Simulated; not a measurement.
# V2Li4O4, PBE: a self-consistent calculation at fixed positions

Program: an electronic-structure code (development build), plane waves with its own PAW datasets. The cell is a known structure type with other elements put in, at an estimated volume. It was generated, and needn't be a real material.

## Input

Lengths are in Å, energies in eV and positions fractional. Keys for the starting density, mixing and convergence are left out.

```yaml
crystal:
  lattice:
    - [3.73643239, 2.9721622, 0.0]
    - [-3.73643239, 2.9721622, 0.0]
    - [1.8682167, 1.4860811, -4.67253882]
  atoms:
    - { symbol: V, position: [0.0, 0.0, 0.0] }
    - { symbol: V, position: [0.5, 0.5, 0.0] }
    - { symbol: Li, position: [0.265, 0.0, 0.47] }
    - { symbol: Li, position: [0.765, 0.5, 0.47] }
    - { symbol: Li, position: [0.235, 0.5, 0.53] }
    - { symbol: Li, position: [0.735, 0.0, 0.53] }
    - { symbol: O, position: [0.393, 0.25, 0.714] }
    - { symbol: O, position: [0.893, 0.75, 0.714] }
    - { symbol: O, position: [0.107, 0.25, 0.286] }
    - { symbol: O, position: [0.607, 0.75, 0.286] }
kpoints:
  mp_grid: { grid: [4, 4, 4], shift: [0.0, 0.5, 0.0] }
magnetization:
  spin_polarized: false
scf:
  occupations: { method: fermi_dirac }
hamiltonian:
  pseudopotentials: { kind: paw }
  xc: pbe
basis:
  ecutwfc: 420
```

## Result

- Free energy: -8920.0576 eV per cell, -892.0058 eV per atom (its zero depends on the PAW datasets)
- Energy extrapolated to zero smearing: -8919.9157 eV per cell
- Valence electrons: 62
- k-points at the start of the run: 20
- Spin: not polarised

Electrons near each atom are the smooth valence density's integral over a sphere (radii in Å: V 1.40, Li 1.40, O 0.95). The spheres may overlap, only waves up to 11 Å⁻¹ are summed, and the values aren't ionic charges.

| Atom | Electrons |
|---|---|
| V 1 | 12.55 |
| V 2 | 12.55 |
| Li 3 | 3.95 |
| Li 4 | 3.95 |
| Li 5 | 3.95 |
| Li 6 | 3.95 |
| O 7 | 5.74 |
| O 8 | 5.74 |
| O 9 | 5.74 |
| O 10 | 5.74 |

Long-wave Fourier components of the smooth valence density, as its integral over the cell times exp(-iG·r), in electrons:

| h k l | d, Å | Re | Im |
|---|---|---|---|
| 0 0 1 | 4.673 | 7.00 | 0.00 |
| 1 -1 0 | 3.469 | 29.4 | 0.00 |
| 1 -1 1 | 3.469 | 29.4 | 0.00 |
| 1 1 0 | 2.832 | 4.66 | 0.00 |
| 1 1 1 | 2.832 | 4.66 | 0.00 |
| 1 -1 -1 | 2.393 | 1.85 | 0.00 |
| 1 -1 2 | 2.393 | 1.85 | 0.00 |
| 0 0 2 | 2.336 | 6.46 | 0.00 |
| 0 2 0 | 2.326 | 5.44 | 0.00 |
| 2 0 1 | 2.326 | 5.44 | 0.00 |
| 1 1 -1 | 2.150 | 26.4 | 0.00 |
| 1 1 2 | 2.150 | 26.4 | 0.00 |
| 0 2 1 | 2.082 | 8.85 | 0.00 |
| 0 2 -1 | 2.082 | 8.85 | 0.00 |

This state isn't known to be the ground state.
